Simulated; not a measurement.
# Se4TiS, PBE: a self-consistent calculation at fixed positions

Program: an electronic-structure code (development build), plane waves with its own PAW datasets. The cell is disordered. It was generated, and needn't be a real material.

## Input

Lengths are in Å, energies in eV and positions fractional. Keys for the starting density, mixing and convergence are left out.

```yaml
crystal:
  lattice:
    - [5.333615, -0.788888, 0.212069]
    - [-0.421048, 4.96141, -0.507904]
    - [-0.348228, -0.737532, 6.080982]
  atoms:
    - { symbol: Se, position: [0.95192, 0.709666, 0.249491] }
    - { symbol: Se, position: [0.322134, 0.359671, 0.801045] }
    - { symbol: Ti, position: [0.392751, 0.275121, 0.286089] }
    - { symbol: Se, position: [0.858407, 0.123867, 0.00972] }
    - { symbol: Se, position: [0.596606, 0.902679, 0.573705] }
    - { symbol: S, position: [0.087439, 0.766834, 0.70224] }
kpoints:
  mp_grid: { grid: [4, 4, 3], shift: [0.5, 0.0, 0.0] }
magnetization:
  spin_polarized: false
scf:
  occupations: { method: fermi_dirac, width: 0.0258 }
  lower_state_search: "off"
hamiltonian:
  pseudopotentials: { kind: paw }
  xc: pbe
basis:
  ecutwfc: 420
```

## Result

- Free energy: -25274.8933 eV per cell, -4212.4822 eV per atom (its zero depends on the PAW datasets)
- Energy extrapolated to zero smearing: -25274.8879 eV per cell
- Valence electrons: 82
- k-points at the start of the run: 24
- Spin: not polarised

Electrons near each atom are the smooth valence density's integral over a sphere (radii in Å: Se 1.40, Ti 1.40, S 1.32). The spheres may overlap, only waves up to 11 Å⁻¹ are summed, and the values aren't ionic charges.

| Atom | Electrons |
|---|---|
| Se 1 | 14.68 |
| Se 2 | 14.69 |
| Ti 3 | 10.27 |
| Se 4 | 14.69 |
| Se 5 | 14.68 |
| S 6 | 4.94 |

Long-wave Fourier components of the smooth valence density, as its integral over the cell times exp(-iG·r), in electrons:

| h k l | d, Å | Re | Im |
|---|---|---|---|
| 0 0 1 | 5.984 | 2.31 | -0.48 |
| 1 0 0 | 5.241 | 0.74 | 1.92 |
| 0 1 0 | 4.748 | 7.62 | -4.07 |
| 0 1 -1 | 4.198 | -8.55 | -19.1 |
| 1 0 -1 | 4.049 | 7.57 | 14.4 |
| 1 -1 0 | 4.027 | 12.1 | 5.60 |
| 1 0 1 | 3.845 | 24.2 | -11.1 |
| 1 -1 1 | 3.595 | -16.0 | 6.35 |
| 0 1 1 | 3.374 | 3.47 | -15.0 |
| 1 1 0 | 3.165 | -12.6 | 29.4 |
| 1 -1 -1 | 3.134 | 24.9 | 2.67 |
| 1 1 -1 | 3.030 | 15.2 | 1.51 |
| 0 0 2 | 2.992 | -10.7 | -1.88 |
| 0 1 -2 | 2.829 | 8.19 | 9.12 |

This state isn't known to be the ground state.
